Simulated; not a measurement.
# Ce4Si4Os3, r2SCAN: a self-consistent calculation at fixed positions

Program: an electronic-structure code (development build), plane waves with its own PAW datasets. The cell is a crystal's, with a point defect. It was generated, and needn't be a real material.

## Input

Lengths are in Å, energies in eV and positions fractional. Keys for the starting density, mixing and convergence are left out.

```yaml
crystal:
  lattice:
    - [8.547782, 0.092051, 0.092971]
    - [0.046025, 4.188265, 0.114164]
    - [0.077603, 0.190585, 7.001298]
  atoms:
    - { symbol: Ce, position: [0.100573, 0.25876, 0.691686] }
    - { symbol: Ce, position: [0.624166, 0.177949, 0.69242] }
    - { symbol: Ce, position: [0.390952, 0.756972, 0.31399] }
    - { symbol: Ce, position: [0.87658, 0.740921, 0.318636] }
    - { symbol: Si, position: [0.122362, 0.238966, 0.18453] }
    - { symbol: Si, position: [0.61003, 0.232416, 0.152729] }
    - { symbol: Si, position: [0.365529, 0.74668, 0.80499] }
    - { symbol: Si, position: [0.867402, 0.765779, 0.823022] }
    - { symbol: Os, position: [0.359219, 0.228144, 0.021593] }
    - { symbol: Os, position: [0.858034, 0.244894, 0.986046] }
    - { symbol: Os, position: [0.644486, 0.750751, 0.034328] }
kpoints:
  mp_grid: { grid: [2, 4, 3], shift: [0.0, 0.5, 0.5] }
magnetization:
  spin_polarized: false
scf:
  occupations: { method: fermi_dirac, width: 0.0214 }
  lower_state_search: standard
hamiltonian:
  pseudopotentials: { kind: paw }
  xc: r2scan
basis:
  ecutwfc: 500
```

## Result

- Free energy: -63111.2262 eV per cell, -5737.3842 eV per atom (its zero depends on the PAW datasets)
- Energy extrapolated to zero smearing: -63111.2085 eV per cell
- Valence electrons: 112
- k-points at the start of the run: 12
- Spin: not polarised

Electrons near each atom are the smooth valence density's integral over a sphere (radii in Å: Ce 1.40, Si 1.40, Os 1.40). The spheres may overlap, only waves up to 11 Å⁻¹ are summed, and the values aren't ionic charges.

| Atom | Electrons |
|---|---|
| Ce 1 | 9.30 |
| Ce 2 | 9.40 |
| Ce 3 | 9.40 |
| Ce 4 | 9.34 |
| Si 5 | 3.43 |
| Si 6 | 4.37 |
| Si 7 | 3.30 |
| Si 8 | 3.89 |
| Os 9 | 15.09 |
| Os 10 | 15.21 |
| Os 11 | 15.36 |

Long-wave Fourier components of the smooth valence density, as its integral over the cell times exp(-iG·r), in electrons:

| h k l | d, Å | Re | Im |
|---|---|---|---|
| 1 0 0 | 8.545 | -8.98 | 13.4 |
| 0 0 1 | 6.992 | 33.5 | -3.04 |
| 1 0 1 | 5.468 | -9.32 | 15.0 |
| 1 0 -1 | 5.356 | -7.73 | 5.25 |
| 2 0 0 | 4.272 | -3.99 | 12.1 |
| 0 1 0 | 4.183 | 5.37 | -11.0 |
| 1 1 0 | 3.788 | -12.3 | -7.12 |
| 1 -1 0 | 3.726 | 5.39 | 9.17 |
| 2 0 1 | 3.680 | 5.96 | 10.5 |
| 0 1 1 | 3.678 | 18.9 | -10.2 |
| 2 0 -1 | 3.612 | -22.0 | 9.26 |
| 0 1 -1 | 3.507 | -15.5 | -13.5 |
| 0 0 2 | 3.496 | 9.35 | -4.98 |
| 1 1 1 | 3.415 | -9.30 | -3.55 |

This state isn't known to be the ground state.
